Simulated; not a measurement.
# Au4, PBE: a self-consistent calculation at fixed positions

Program: an electronic-structure code (development build), plane waves with its own PAW datasets. The cell is strained, with displaced atoms. It was generated, and needn't be a real material.

## Input

Lengths are in Å, energies in eV and positions fractional. Keys for the starting density, mixing and convergence are left out.

```yaml
crystal:
  lattice:
    - [-2.004385, -0.007159, 2.075469]
    - [2.017543, -4.068267, 2.102946]
    - [1.96699, 4.003396, 2.023756]
  atoms:
    - { symbol: Au, position: [0.888802, 0.012844, 0.02551] }
    - { symbol: Au, position: [0.930397, 0.474184, 0.435903] }
    - { symbol: Au, position: [0.501959, 0.960395, 0.466497] }
    - { symbol: Au, position: [0.511519, 0.503476, 0.923642] }
kpoints:
  mp_grid: { grid: [6, 4, 4], shift: [0.5, 0.0, 0.5] }
magnetization:
  spin_polarized: false
scf:
  occupations: { method: fermi_dirac }
  lower_state_search: "off"
hamiltonian:
  pseudopotentials: { kind: paw }
  xc: pbe
basis:
  ecutwfc: 420
```

## Result

- Free energy: -52596.2960 eV per cell, -13149.0740 eV per atom (its zero depends on the PAW datasets)
- Energy extrapolated to zero smearing: -52596.2801 eV per cell
- Valence electrons: 76
- k-points at the start of the run: 48
- Spin: not polarised

Electrons near each atom are the smooth valence density's integral over a sphere (radii in Å: Au 1.40). The spheres may overlap, only waves up to 11 Å⁻¹ are summed, and the values aren't ionic charges.

| Atom | Electrons |
|---|---|
| Au 1 | 18.06 |
| Au 2 | 18.04 |
| Au 3 | 17.99 |
| Au 4 | 17.94 |

Long-wave Fourier components of the smooth valence density, as its integral over the cell times exp(-iG·r), in electrons:

| h k l | d, Å | Re | Im |
|---|---|---|---|
| 0 1 0 | 4.724 | -0.32 | 0.40 |
| 0 0 1 | 4.624 | -0.36 | -4.57 |
| 0 1 -1 | 4.035 | 1.32 | 4.08 |
| 1 0 0 | 2.884 | -3.69 | 13.0 |
| 0 1 1 | 2.866 | 0.26 | -6.63 |
| 1 1 0 | 2.496 | 0.13 | -3.05 |
| 1 0 1 | 2.475 | 2.44 | -4.14 |
| 0 2 -1 | 2.457 | -0.86 | -6.71 |
| 1 -1 0 | 2.428 | -2.05 | 5.99 |
| 1 0 -1 | 2.419 | -2.09 | 9.56 |
| 0 1 -2 | 2.414 | 5.60 | 13.9 |
| 0 2 0 | 2.362 | 34.4 | 5.35 |
| 1 1 -1 | 2.351 | 31.7 | 3.41 |
| 1 -1 1 | 2.341 | 31.2 | 14.0 |

This state isn't known to be the ground state.
